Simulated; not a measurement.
# Sn2Ca6H4, r2SCAN: a self-consistent calculation at fixed positions

Program: an electronic-structure code (development build), plane waves with its own PAW datasets. The cell is disordered. It was generated, and needn't be a real material.

## Input

Lengths are in Å, energies in eV and positions fractional. Keys for the starting density, mixing and convergence are left out.

```yaml
crystal:
  lattice:
    - [6.117281, 0.194444, -3.321042]
    - [-1.434805, 7.844534, 0.156091]
    - [0.89607, 0.284277, 5.021322]
  atoms:
    - { symbol: Sn, position: [0.522667, 0.275569, 0.114269] }
    - { symbol: Sn, position: [0.679592, 0.935463, 0.202701] }
    - { symbol: Ca, position: [0.622455, 0.551835, 0.71316] }
    - { symbol: Ca, position: [0.70475, 0.154494, 0.699413] }
    - { symbol: Ca, position: [0.007405, 0.863248, 0.828035] }
    - { symbol: Ca, position: [0.32544, 0.849082, 0.458958] }
    - { symbol: Ca, position: [0.19901, 0.508477, 0.886926] }
    - { symbol: Ca, position: [0.996804, 0.287714, 0.314737] }
    - { symbol: H, position: [0.004145, 0.993387, 0.400567] }
    - { symbol: H, position: [0.262962, 0.5472, 0.452974] }
    - { symbol: H, position: [0.344045, 0.155853, 0.448304] }
    - { symbol: H, position: [0.798744, 0.519206, 0.22049] }
kpoints:
  mp_grid: { grid: [3, 3, 4], shift: [0.0, 0.5, 0.0] }
magnetization:
  spin_polarized: false
scf:
  occupations: { method: fermi_dirac }
  lower_state_search: "off"
hamiltonian:
  pseudopotentials: { kind: paw }
  xc: r2scan
basis:
  ecutwfc: 500
```

## Result

- Free energy: -23070.6001 eV per cell, -1922.5500 eV per atom (its zero depends on the PAW datasets)
- Energy extrapolated to zero smearing: -23070.5102 eV per cell
- Valence electrons: 92
- k-points at the start of the run: 19
- Spin: not polarised

Electrons near each atom are the smooth valence density's integral over a sphere (radii in Å: Sn 1.40, Ca 1.40, H 0.66). The spheres may overlap, only waves up to 11 Å⁻¹ are summed, and the values aren't ionic charges.

| Atom | Electrons |
|---|---|
| Sn 1 | 12.33 |
| Sn 2 | 12.30 |
| Ca 3 | 8.42 |
| Ca 4 | 8.59 |
| Ca 5 | 8.43 |
| Ca 6 | 8.44 |
| Ca 7 | 8.45 |
| Ca 8 | 8.46 |
| H 9 | 0.63 |
| H 10 | 0.64 |
| H 11 | 0.60 |
| H 12 | 0.56 |

Long-wave Fourier components of the smooth valence density, as its integral over the cell times exp(-iG·r), in electrons:

| h k l | d, Å | Re | Im |
|---|---|---|---|
| 0 1 0 | 7.898 | 5.94 | -6.77 |
| 1 0 0 | 6.554 | -9.55 | 10.3 |
| 1 -1 0 | 5.411 | -7.73 | 5.70 |
| 0 0 1 | 4.852 | 4.29 | -2.53 |
| 1 1 0 | 4.742 | 8.04 | 15.5 |
| 1 0 -1 | 4.651 | -4.57 | -2.72 |
| 1 -1 -1 | 4.182 | -2.34 | -9.31 |
| 0 1 -1 | 4.137 | 3.89 | 5.46 |
| 0 1 1 | 4.131 | -14.3 | -14.9 |
| 0 2 0 | 3.949 | -0.22 | 14.1 |
| 1 1 -1 | 3.853 | -0.49 | 7.62 |
| 1 -2 0 | 3.602 | -5.07 | -3.00 |
| 1 0 1 | 3.424 | 0.27 | 7.76 |
| 2 0 0 | 3.277 | 0.56 | -16.1 |

This state isn't known to be the ground state.
